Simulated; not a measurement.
# Bi2O2Cl2, HSE06: a self-consistent calculation at fixed positions

Program: an electronic-structure code (development build), plane waves with its own PAW datasets. The cell matches entry 9008426 of the Crystallography Open Database, at 1.004 times its volume per atom.

## Input

Lengths are in Å, energies in eV and positions fractional. Keys for the starting density, mixing and convergence are left out.

```yaml
crystal:
  lattice:
    - [3.89157053, 0.0, 0.0]
    - [0.0, 3.89157053, 0.0]
    - [0.0, 0.0, 7.36264721]
  atoms:
    - { symbol: Bi, position: [0.25, 0.25, 0.1714] }
    - { symbol: Bi, position: [0.75, 0.75, 0.8286] }
    - { symbol: O, position: [0.25, 0.75, 0.0] }
    - { symbol: O, position: [0.75, 0.25, 0.0] }
    - { symbol: Cl, position: [0.25, 0.25, 0.6459] }
    - { symbol: Cl, position: [0.75, 0.75, 0.3541] }
kpoints:
  mp_grid: { grid: [3, 3, 2], shift: [0, 0, 0] }
magnetization:
  spin_polarized: false
scf:
  occupations: { method: fermi_dirac, width: 0.0103 }
hamiltonian:
  pseudopotentials: { kind: paw }
  xc: hse06
basis:
  ecutwfc: 420
```

## Result

The hybrid ran on the mesh above. Its free energy and density were then corrected to a 5×5×3 mesh, by adding the change that a PBE run showed between the two meshes.

- Free energy: -28097.4242 eV per cell, -4682.9040 eV per atom (its zero depends on the PAW datasets)
- Valence electrons: 56
- k-points at the start of the run: 6
- Spin: not polarised

Electrons near each atom are the smooth valence density's integral over a sphere (radii in Å: Bi 1.40, O 0.95, Cl 1.28). The spheres may overlap, only waves up to 11 Å⁻¹ are summed, and the values aren't ionic charges.

| Atom | Electrons |
|---|---|
| Bi 1 | 12.55 |
| Bi 2 | 12.55 |
| O 3 | 5.70 |
| O 4 | 5.70 |
| Cl 5 | 6.23 |
| Cl 6 | 6.23 |

Long-wave Fourier components of the smooth valence density, as its integral over the cell times exp(-iG·r), in electrons:

| h k l | d, Å | Re | Im |
|---|---|---|---|
| 0 0 1 | 7.363 | 16.2 | 0.00 |
| 0 0 2 | 3.681 | -2.67 | 0.00 |
| 0 1 1 | 3.441 | -8.96 | 0.00 |
| 0 1 -1 | 3.441 | 8.96 | 0.00 |
| 1 0 1 | 3.441 | -8.96 | 0.00 |
| 1 0 -1 | 3.441 | 8.96 | 0.00 |
| 1 1 0 | 2.752 | -11.9 | 0.00 |
| 1 -1 0 | 2.752 | 11.9 | 0.00 |
| 0 1 2 | 2.674 | -17.1 | 0.00 |
| 0 1 -2 | 2.674 | 17.1 | 0.00 |
| 1 0 2 | 2.674 | -17.1 | 0.00 |
| 1 0 -2 | 2.674 | 17.1 | 0.00 |
| 1 1 1 | 2.578 | 5.20 | 0.00 |
| 1 1 -1 | 2.578 | 5.20 | 0.00 |

This state isn't known to be the ground state.
